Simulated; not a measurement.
# Sr6P8, PBE: a self-consistent calculation at fixed positions

Program: an electronic-structure code (development build), plane waves with its own PAW datasets. The cell is disordered. It was generated, and needn't be a real material.

## Input

Lengths are in Å, energies in eV and positions fractional. Keys for the starting density, mixing and convergence are left out.

```yaml
crystal:
  lattice:
    - [6.386235, -0.707862, -0.832062]
    - [0.786656, 7.499959, 0.328393]
    - [0.682764, 0.923204, 8.410411]
  atoms:
    - { symbol: Sr, position: [0.863167, 0.891135, 0.211833] }
    - { symbol: Sr, position: [0.231719, 0.220601, 0.338914] }
    - { symbol: P, position: [0.705481, 0.242163, 0.308746] }
    - { symbol: P, position: [0.388602, 0.869113, 0.247036] }
    - { symbol: P, position: [0.425162, 0.41114, 0.608781] }
    - { symbol: P, position: [0.747505, 0.982809, 0.539101] }
    - { symbol: Sr, position: [0.498058, 0.594953, 0.032395] }
    - { symbol: Sr, position: [0.015046, 0.784706, 0.828455] }
    - { symbol: Sr, position: [0.892862, 0.462197, 0.560178] }
    - { symbol: Sr, position: [0.21287, 0.217586, 0.90575] }
    - { symbol: P, position: [0.945507, 0.450812, 0.083332] }
    - { symbol: P, position: [0.550382, 0.712715, 0.670006] }
    - { symbol: P, position: [0.689748, 0.284897, 0.871412] }
    - { symbol: P, position: [0.211623, 0.774858, 0.505286] }
kpoints:
  mp_grid: { grid: [3, 3, 2], shift: [0.0, 0.0, 0.0] }
magnetization:
  spin_polarized: false
scf:
  occupations: { method: fermi_dirac, width: 0.0833 }
  lower_state_search: "off"
hamiltonian:
  pseudopotentials: { kind: paw }
  xc: pbe
basis:
  ecutwfc: 420
```

## Result

- Free energy: -27314.5097 eV per cell, -1951.0364 eV per atom (its zero depends on the PAW datasets)
- Energy extrapolated to zero smearing: -27314.3982 eV per cell
- Valence electrons: 100
- k-points at the start of the run: 10
- Spin: not polarised

Electrons near each atom are the smooth valence density's integral over a sphere (radii in Å: Sr 1.40, P 1.39). The spheres may overlap, only waves up to 11 Å⁻¹ are summed, and the values aren't ionic charges.

| Atom | Electrons |
|---|---|
| Sr 1 | 8.04 |
| Sr 2 | 8.05 |
| P 3 | 4.24 |
| P 4 | 4.24 |
| P 5 | 4.24 |
| P 6 | 4.20 |
| Sr 7 | 8.05 |
| Sr 8 | 8.04 |
| Sr 9 | 8.06 |
| Sr 10 | 8.04 |
| P 11 | 4.27 |
| P 12 | 4.30 |
| P 13 | 4.14 |
| P 14 | 4.25 |

Long-wave Fourier components of the smooth valence density, as its integral over the cell times exp(-iG·r), in electrons:

| h k l | d, Å | Re | Im |
|---|---|---|---|
| 0 0 1 | 8.365 | 0.31 | -1.61 |
| 0 1 0 | 7.452 | -5.19 | -0.42 |
| 1 0 0 | 6.467 | 5.71 | 0.57 |
| 0 1 1 | 6.064 | -5.26 | -8.12 |
| 1 0 -1 | 5.269 | -1.55 | -4.11 |
| 0 1 -1 | 5.170 | 1.47 | 10.9 |
| 1 0 1 | 4.977 | -0.95 | -0.94 |
| 1 -1 0 | 4.889 | 10.1 | -2.67 |
| 1 1 0 | 4.880 | -0.77 | -1.27 |
| 1 -1 -1 | 4.524 | 4.27 | 1.35 |
| 1 1 1 | 4.329 | 2.00 | 1.42 |
| 0 0 2 | 4.183 | 1.59 | 2.15 |
| 1 1 -1 | 4.109 | 4.59 | -3.60 |
| 1 -1 1 | 3.971 | 15.4 | -1.53 |

This state isn't known to be the ground state.
